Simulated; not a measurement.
# RbF3V, a composed functional: a self-consistent calculation at fixed positions

Program: an electronic-structure code (development build), plane waves with its own PAW datasets. The cell is strained, with displaced atoms. It was generated, and needn't be a real material.

## Input

Lengths are in Å, energies in eV and positions fractional. Keys for the starting density, mixing and convergence are left out.

```yaml
crystal:
  lattice:
    - [4.051884, 0.001152, -0.053849]
    - [0.001152, 4.177206, -0.031083]
    - [-0.053849, -0.031083, 4.095433]
  atoms:
    - { symbol: Rb, position: [0.009942, 0.996684, 0.970257] }
    - { symbol: F, position: [0.533254, 0.48135, 0.033308] }
    - { symbol: F, position: [0.015481, 0.504232, 0.564858] }
    - { symbol: F, position: [0.501382, 0.018724, 0.519781] }
    - { symbol: V, position: [0.484413, 0.473044, 0.499883], spin: 2.0 }
kpoints:
  mp_grid: { grid: [3, 3, 3], shift: [0, 0, 0] }
magnetization:
  spin_polarized: true
scf:
  occupations: { method: fermi_dirac, width: 0.0146 }
hamiltonian:
  pseudopotentials: { kind: paw }
  xc: { exchange: pbe, correlation: pbe, exx: { coeff: 0.362 } }
basis:
  ecutwfc: 420
```

## Result

The hybrid ran on the mesh above. Its free energy and density were then corrected to a 5×4×5 mesh, by adding the change that a PBE run showed between the two meshes.

- Free energy: -8613.3028 eV per cell, -1722.6606 eV per atom (its zero depends on the PAW datasets)
- Valence electrons: 43
- k-points at the start of the run: 14
- Spin: collinear
- Total spin moment of the cell: about 3.0 μB

Electrons near each atom are the smooth valence density's integral over a sphere (radii in Å: Rb 1.40, F 0.96, V 1.40). The spheres may overlap, only waves up to 11 Å⁻¹ are summed, and the values aren't ionic charges. The spin moments are the program's own, from other spheres that don't overlap.

| Atom | Electrons | Spin moment, μB |
|---|---|---|
| Rb 1 | 7.52 | 0.00 |
| F 2 | 6.82 | 0.03 |
| F 3 | 6.82 | 0.03 |
| F 4 | 6.82 | 0.03 |
| V 5 | 12.62 | 2.12 |

Long-wave Fourier components of the smooth valence density, as its integral over the cell times exp(-iG·r), in electrons:

| h k l | d, Å | Re | Im |
|---|---|---|---|
| 0 1 0 | 4.177 | -10.3 | -2.89 |
| 0 0 1 | 4.094 | -10.1 | 3.01 |
| 1 0 0 | 4.051 | -10.3 | -0.58 |
| 0 1 -1 | 2.946 | 6.61 | 0.97 |
| 1 0 -1 | 2.918 | 6.88 | -1.24 |
| 1 1 0 | 2.908 | 6.52 | 2.90 |
| 1 -1 0 | 2.908 | 6.50 | -2.89 |
| 0 1 1 | 2.902 | 6.22 | 1.75 |
| 1 0 1 | 2.842 | 7.60 | 5.40 |
| 1 1 -1 | 2.405 | 10.2 | -0.66 |
| 1 -1 -1 | 2.380 | 9.58 | 1.89 |
| 1 -1 1 | 2.361 | 8.82 | -3.91 |
| 1 1 1 | 2.339 | 9.14 | -6.42 |
| 0 2 0 | 2.088 | 20.3 | 1.88 |

This state isn't known to be the ground state.
